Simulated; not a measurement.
# IAg3S, PBE: a self-consistent calculation at fixed positions

Program: an electronic-structure code (development build), plane waves with its own PAW datasets. The cell is a crystal's, with a point defect. It was generated, and needn't be a real material.

## Input

Lengths are in Å, energies in eV and positions fractional. Keys for the starting density, mixing and convergence are left out.

```yaml
crystal:
  lattice:
    - [4.822605, -0.036577, -0.088506]
    - [-0.036577, 4.995082, 0.026568]
    - [-0.088506, 0.026568, 4.954366]
  atoms:
    - { symbol: I, position: [0.477115, 0.498078, 0.014177] }
    - { symbol: Ag, position: [0.967488, 0.507048, 0.427609] }
    - { symbol: Ag, position: [0.507679, 0.978916, 0.513511] }
    - { symbol: S, position: [0.474526, 0.501295, 0.545946] }
    - { symbol: Ag, position: [0.985486, 0.987124, 0.003344] }
kpoints:
  mp_grid: { grid: [4, 4, 4], shift: [0.0, 0.5, 0.5] }
magnetization:
  spin_polarized: false
scf:
  occupations: { method: fermi_dirac }
  lower_state_search: "off"
hamiltonian:
  pseudopotentials: { kind: paw }
  xc: pbe
basis:
  ecutwfc: 420
```

## Result

- Free energy: -31183.4056 eV per cell, -6236.6811 eV per atom (its zero depends on the PAW datasets)
- Energy extrapolated to zero smearing: -31183.3688 eV per cell
- Valence electrons: 80
- k-points at the start of the run: 32
- Spin: not polarised

Electrons near each atom are the smooth valence density's integral over a sphere (radii in Å: I 1.40, Ag 1.40, S 1.32). The spheres may overlap, only waves up to 11 Å⁻¹ are summed, and the values aren't ionic charges.

| Atom | Electrons |
|---|---|
| I 1 | 15.17 |
| Ag 2 | 18.00 |
| Ag 3 | 17.98 |
| S 4 | 5.64 |
| Ag 5 | 17.82 |

Long-wave Fourier components of the smooth valence density, as its integral over the cell times exp(-iG·r), in electrons:

| h k l | d, Å | Re | Im |
|---|---|---|---|
| 0 1 0 | 4.995 | -2.03 | 4.04 |
| 0 0 1 | 4.952 | -4.99 | -6.03 |
| 1 0 0 | 4.820 | -1.95 | 2.86 |
| 0 1 1 | 3.535 | 4.58 | 5.67 |
| 1 0 -1 | 3.518 | 6.15 | 4.33 |
| 0 1 -1 | 3.498 | 4.31 | -8.50 |
| 1 -1 0 | 3.494 | 1.13 | 1.25 |
| 1 1 0 | 3.443 | 0.40 | 1.23 |
| 1 0 1 | 3.393 | 8.38 | -10.2 |
| 1 -1 -1 | 2.901 | 44.0 | -2.25 |
| 1 1 -1 | 2.852 | 42.7 | 2.20 |
| 1 -1 1 | 2.811 | 40.0 | 5.14 |
| 1 1 1 | 2.803 | 40.8 | 9.66 |
| 0 2 0 | 2.497 | 42.1 | 3.83 |

This state isn't known to be the ground state.
